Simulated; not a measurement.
# TbHg2, r2SCAN with spin-orbit coupling: a self-consistent calculation at fixed positions

Program: an electronic-structure code (development build), plane waves with its own PAW datasets. The cell is a known structure type with other elements put in, then strained and with its atoms displaced. It was generated, and needn't be a real material.

## Input

Lengths are in Å, energies in eV and positions fractional. Keys for the starting density, mixing and convergence are left out.

```yaml
crystal:
  lattice:
    - [0.037367, 3.273747, 3.330626]
    - [3.371101, 0.042546, 3.325446]
    - [3.444231, 3.341697, -0.030583]
  atoms:
    - { symbol: Tb, position: [0.002009, 0.012036, 0.005221], spin: 6, spin_axis: [0.008, 0.70097, 0.71315] }
    - { symbol: Hg, position: [0.29332, 0.217025, 0.21894] }
    - { symbol: Hg, position: [0.735653, 0.779504, 0.706263] }
kpoints:
  mp_grid: { grid: [5, 5, 5], shift: [0.0, 0.5, 0.5] }
magnetization:
  noncollinear: true
  spin_orbit: true
scf:
  occupations: { method: fermi_dirac, width: 0.0833 }
hamiltonian:
  pseudopotentials: { kind: paw_fr }
  xc: r2scan
basis:
  ecutwfc: 500
```

## Result

- Free energy: -37543.2752 eV per cell, -12514.4251 eV per atom (its zero depends on the PAW datasets)
- Energy extrapolated to zero smearing: -37543.2430 eV per cell
- Valence electrons: 59
- k-points at the start of the run: 125
- Spin: spinor wavefunctions
- Total spin moment of the cell: about (0.1, 4.3, 4.4) μB

Electrons near each atom are the smooth valence density's integral over a sphere (radii in Å: Tb 1.40, Hg 1.40). The spheres may overlap, only waves up to 11 Å⁻¹ are summed, and the values aren't ionic charges. The spin moments are the program's own, under a smooth weight round each atom that overlaps its neighbours', so an atom can show some of a neighbour's spin and they needn't add up to the total.

| Atom | Electrons | Spin moment (x, y, z), μB |
|---|---|---|
| Tb 1 | 16.92 | 0.05, 4.04, 4.11 |
| Hg 2 | 18.81 | 0.00, 0.01, 0.01 |
| Hg 3 | 18.79 | 0.00, 0.01, 0.01 |

Long-wave Fourier components of the smooth valence density, as its integral over the cell times exp(-iG·r), in electrons:

| h k l | d, Å | Re | Im |
|---|---|---|---|
| 0 0 1 | 3.921 | 12.5 | -0.74 |
| 1 1 1 | 3.874 | 14.2 | -1.54 |
| 1 0 0 | 3.816 | 8.10 | 0.32 |
| 0 1 0 | 3.809 | 19.1 | -0.96 |
| 0 1 1 | 3.387 | -13.8 | -7.99 |
| 1 1 0 | 3.343 | -14.7 | 1.08 |
| 1 0 1 | 3.285 | -13.6 | -4.33 |
| 1 1 2 | 2.398 | 27.7 | 6.11 |
| 1 0 -1 | 2.392 | 27.9 | -6.11 |
| 1 2 1 | 2.367 | 28.2 | 1.37 |
| 0 1 -1 | 2.352 | 27.7 | -4.59 |
| 2 1 1 | 2.334 | 27.9 | -0.01 |
| 1 -1 0 | 2.320 | 26.8 | -1.24 |
| 0 1 2 | 2.061 | 6.11 | -2.01 |

A later search on this cell and these settings reached a state 3.2 meV per atom lower, so the state above isn't the ground state. An open f shell has many self-consistent states, and a run often ends in a higher one.
